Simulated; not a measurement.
# Na6Al2P4, r2SCAN: a self-consistent calculation at fixed positions

Program: an electronic-structure code (development build), plane waves with its own PAW datasets. The cell is strained, with displaced atoms. It was generated, and needn't be a real material.

## Input

Lengths are in Å, energies in eV and positions fractional. Keys for the starting density, mixing and convergence are left out.

```yaml
crystal:
  lattice:
    - [-0.017607, 0.082334, 6.17514]
    - [6.859884, -0.035477, -0.019623]
    - [3.40419, 6.523433, -3.008002]
  atoms:
    - { symbol: Na, position: [0.217567, 0.486274, 0.013459] }
    - { symbol: Na, position: [0.767983, 0.486506, 0.012067] }
    - { symbol: Al, position: [0.16755, 0.056834, 0.955431] }
    - { symbol: Al, position: [0.721183, 0.010024, 0.945486] }
    - { symbol: P, position: [0.165781, 0.074612, 0.233004] }
    - { symbol: P, position: [0.874779, 0.848524, 0.827709] }
    - { symbol: P, position: [0.423363, 0.294151, 0.791924] }
    - { symbol: P, position: [0.618424, 0.700136, 0.235361] }
    - { symbol: Na, position: [0.333081, 0.973216, 0.602391] }
    - { symbol: Na, position: [0.712418, 0.981111, 0.415819] }
    - { symbol: Na, position: [0.200763, 0.673211, 0.360359] }
    - { symbol: Na, position: [0.832262, 0.363795, 0.626369] }
kpoints:
  mp_grid: { grid: [3, 3, 3], shift: [0.5, 0.0, 0.0] }
magnetization:
  spin_polarized: false
scf:
  occupations: { method: fermi_dirac }
  lower_state_search: "off"
hamiltonian:
  pseudopotentials: { kind: paw }
  xc: r2scan
basis:
  ecutwfc: 500
```

## Result

- Free energy: -13053.2247 eV per cell, -1087.7687 eV per atom (its zero depends on the PAW datasets)
- Energy extrapolated to zero smearing: -13053.2174 eV per cell
- Valence electrons: 80
- k-points at the start of the run: 14
- Spin: not polarised

Electrons near each atom are the smooth valence density's integral over a sphere (radii in Å: Na 1.40, Al 1.40, P 1.39). The spheres may overlap, only waves up to 11 Å⁻¹ are summed, and the values aren't ionic charges.

| Atom | Electrons |
|---|---|
| Na 1 | 8.34 |
| Na 2 | 8.36 |
| Al 3 | 2.13 |
| Al 4 | 2.39 |
| P 5 | 4.58 |
| P 6 | 4.72 |
| P 7 | 4.53 |
| P 8 | 4.31 |
| Na 9 | 8.32 |
| Na 10 | 8.27 |
| Na 11 | 8.35 |
| Na 12 | 8.30 |

Long-wave Fourier components of the smooth valence density, as the integral over the cell of the density times exp(-iG·r), in electrons:

| h k l | d, Å | Re | Im |
|---|---|---|---|
| 0 0 1 | 6.580 | -0.35 | -0.65 |
| 0 1 0 | 6.109 | -1.75 | 2.67 |
| 0 1 1 | 6.057 | -5.90 | -2.69 |
| 1 0 0 | 5.648 | 1.86 | 0.78 |
| 1 0 -1 | 5.532 | 8.20 | 0.41 |
| 1 -1 -1 | 4.601 | 3.81 | 0.16 |
| 1 1 0 | 4.576 | -2.29 | -1.85 |
| 1 -1 0 | 3.820 | -11.6 | -0.80 |
| 1 1 1 | 3.780 | 2.33 | 0.01 |
| 1 1 -1 | 3.734 | -9.19 | 4.36 |
| 1 -1 -2 | 3.724 | 3.15 | -2.40 |
| 0 1 -1 | 3.713 | -28.7 | -3.85 |
| 0 1 2 | 3.679 | -20.1 | 2.59 |
| 1 0 1 | 3.622 | -0.39 | -1.02 |

This state isn't known to be the ground state.
